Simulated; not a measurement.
# Ru4OSb2, PBE: a self-consistent calculation at fixed positions

Program: an electronic-structure code (development build), plane waves with its own PAW datasets. The cell is a known structure type with other elements put in, at an estimated volume. It was generated, and needn't be a real material.

## Input

Lengths are in Å, energies in eV and positions fractional. Keys for the starting density, mixing and convergence are left out.

```yaml
crystal:
  lattice:
    - [0.0, 4.23743991, 0.0]
    - [4.23743991, 0.0, 0.0]
    - [2.11871996, 2.11871996, -7.43208496]
  atoms:
    - { symbol: Ru, position: [0.32751, 0.32751, 0.34498], spin: 2, spin_axis: [0.0, 1.0, 0.0] }
    - { symbol: Ru, position: [0.67249, 0.67249, 0.65502], spin: 2, spin_axis: [0.0, 1.0, 0.0] }
    - { symbol: O, position: [0.5, 0.5, 0.0] }
    - { symbol: Sb, position: [0.1368, 0.1368, 0.7264] }
    - { symbol: Sb, position: [0.8632, 0.8632, 0.2736] }
    - { symbol: Ru, position: [0.5, 0.0, 0.0], spin: 2, spin_axis: [0.0, 1.0, 0.0] }
    - { symbol: Ru, position: [0.0, 0.5, 0.0], spin: 2, spin_axis: [0.0, 1.0, 0.0] }
kpoints:
  mp_grid: { grid: [5, 5, 3], shift: [0.0, 0.0, 0.5] }
magnetization:
  noncollinear: true
  spin_orbit: false
scf:
  occupations: { method: gaussian, width: 0.0591 }
hamiltonian:
  pseudopotentials: { kind: paw }
  xc: pbe
basis:
  ecutwfc: 420
```

## Result

The moments were held by a constraint that the input above leaves out: spin_locking {"lock_directions": true}.

- Free energy: -37044.5469 eV per cell, -5292.0781 eV per atom (its zero depends on the PAW datasets)
- Energy extrapolated to zero smearing: -37044.5391 eV per cell
- Valence electrons: 100
- k-points at the start of the run: 24
- Spin: spinor wavefunctions
- Total spin moment of the cell: about (0.0, 3.9, 0.0) μB

Electrons near each atom are the smooth valence density's integral over a sphere (radii in Å: Ru 1.40, O 0.95, Sb 1.40). The spheres may overlap, only waves up to 11 Å⁻¹ are summed, and the values aren't ionic charges. The spin moments are the program's own, under a smooth weight round each atom that overlaps its neighbours', so an atom can show some of a neighbour's spin and they needn't add up to the total.

| Atom | Electrons | Spin moment (x, y, z), μB |
|---|---|---|
| Ru 1 | 14.69 | 0.00, 1.03, 0.00 |
| Ru 2 | 14.69 | 0.00, 1.03, 0.00 |
| O 3 | 5.64 | 0.00, 0.24, 0.00 |
| Sb 4 | 13.02 | 0.00, -0.02, 0.00 |
| Sb 5 | 13.02 | 0.00, -0.02, 0.00 |
| Ru 6 | 15.00 | 0.00, 0.58, 0.00 |
| Ru 7 | 15.00 | 0.00, 0.58, 0.00 |

Long-wave Fourier components of the smooth valence density, as its integral over the cell times exp(-iG·r), in electrons:

| h k l | d, Å | Re | Im |
|---|---|---|---|
| 0 0 1 | 7.432 | 14.4 | 0.00 |
| 0 1 0 | 4.075 | -1.94 | 0.00 |
| 0 1 1 | 4.075 | -1.94 | 0.00 |
| 1 0 0 | 4.075 | -1.94 | 0.00 |
| 1 0 1 | 4.075 | -1.94 | 0.00 |
| 0 0 2 | 3.716 | -0.58 | 0.00 |
| 0 1 2 | 3.220 | 0.14 | 0.00 |
| 0 1 -1 | 3.220 | 0.14 | 0.00 |
| 1 0 2 | 3.220 | 0.14 | 0.00 |
| 1 0 -1 | 3.220 | 0.14 | 0.00 |
| 1 1 1 | 2.996 | 21.8 | 0.00 |
| 1 -1 0 | 2.996 | 21.8 | 0.00 |
| 1 1 0 | 2.779 | -26.3 | 0.00 |
| 1 1 2 | 2.779 | -26.3 | 0.00 |
